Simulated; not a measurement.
# HSnGeLi, HSE06: a self-consistent calculation at fixed positions

Program: an electronic-structure code (development build), plane waves with its own PAW datasets. The cell is a known structure type with other elements put in, at an estimated volume. It was generated, and needn't be a real material.

## Input

Lengths are in Å, energies in eV and positions fractional. Keys for the starting density, mixing and convergence are left out.

```yaml
crystal:
  lattice:
    - [2.017096, 3.493709, 0.0]
    - [-2.017096, 3.493709, 0.0]
    - [0.0, 0.0, 4.570252]
  atoms:
    - { symbol: H, position: [0.6667, 0.6666, 0.964] }
    - { symbol: Sn, position: [0.3333, 0.3334, 0.4465] }
    - { symbol: Ge, position: [0.6667, 0.6666, 0.6164] }
    - { symbol: Li, position: [0.0, 0.0, 0.0] }
kpoints:
  mp_grid: { grid: [3, 3, 3], shift: [0, 0, 0] }
magnetization:
  spin_polarized: false
scf:
  occupations: { method: fermi_dirac }
hamiltonian:
  pseudopotentials: { kind: paw }
  xc: hse06
basis:
  ecutwfc: 420
```

## Result

The hybrid ran on the mesh above. Its free energy and density were then corrected to a 5×5×4 mesh, by adding the change that a PBE run showed between the two meshes.

- Free energy: -10544.1931 eV per cell, -2636.0483 eV per atom (its zero depends on the PAW datasets)
- Valence electrons: 32
- k-points at the start of the run: 10
- Spin: not polarised

Electrons near each atom are the smooth valence density's integral over a sphere (radii in Å: H 0.66, Sn 1.40, Ge 1.40, Li 1.40). The spheres may overlap, only waves up to 11 Å⁻¹ are summed, and the values aren't ionic charges.

| Atom | Electrons |
|---|---|
| H 1 | 0.68 |
| Sn 2 | 12.60 |
| Ge 3 | 13.47 |
| Li 4 | 2.47 |

Long-wave Fourier components of the smooth valence density, as its integral over the cell times exp(-iG·r), in electrons:

| h k l | d, Å | Re | Im |
|---|---|---|---|
| 0 0 1 | 4.570 | -15.7 | 4.38 |
| 0 1 0 | 3.494 | -8.39 | 1.71 |
| 1 0 0 | 3.494 | -8.38 | 1.71 |
| 1 1 0 | 3.494 | -8.38 | -1.71 |
| 0 1 1 | 2.776 | 0.73 | -1.12 |
| 0 1 -1 | 2.776 | 16.1 | 2.66 |
| 1 0 1 | 2.776 | 0.72 | -1.12 |
| 1 0 -1 | 2.776 | 16.1 | 2.66 |
| 1 1 1 | 2.776 | 16.1 | -2.66 |
| 1 1 -1 | 2.776 | 0.72 | 1.12 |
| 0 0 2 | 2.285 | 7.83 | -4.07 |
| 1 2 0 | 2.017 | 14.5 | 0.00 |
| 1 -1 0 | 2.017 | 14.5 | 0.00 |
| 2 1 0 | 2.017 | 14.5 | 0.00 |

This state isn't known to be the ground state.
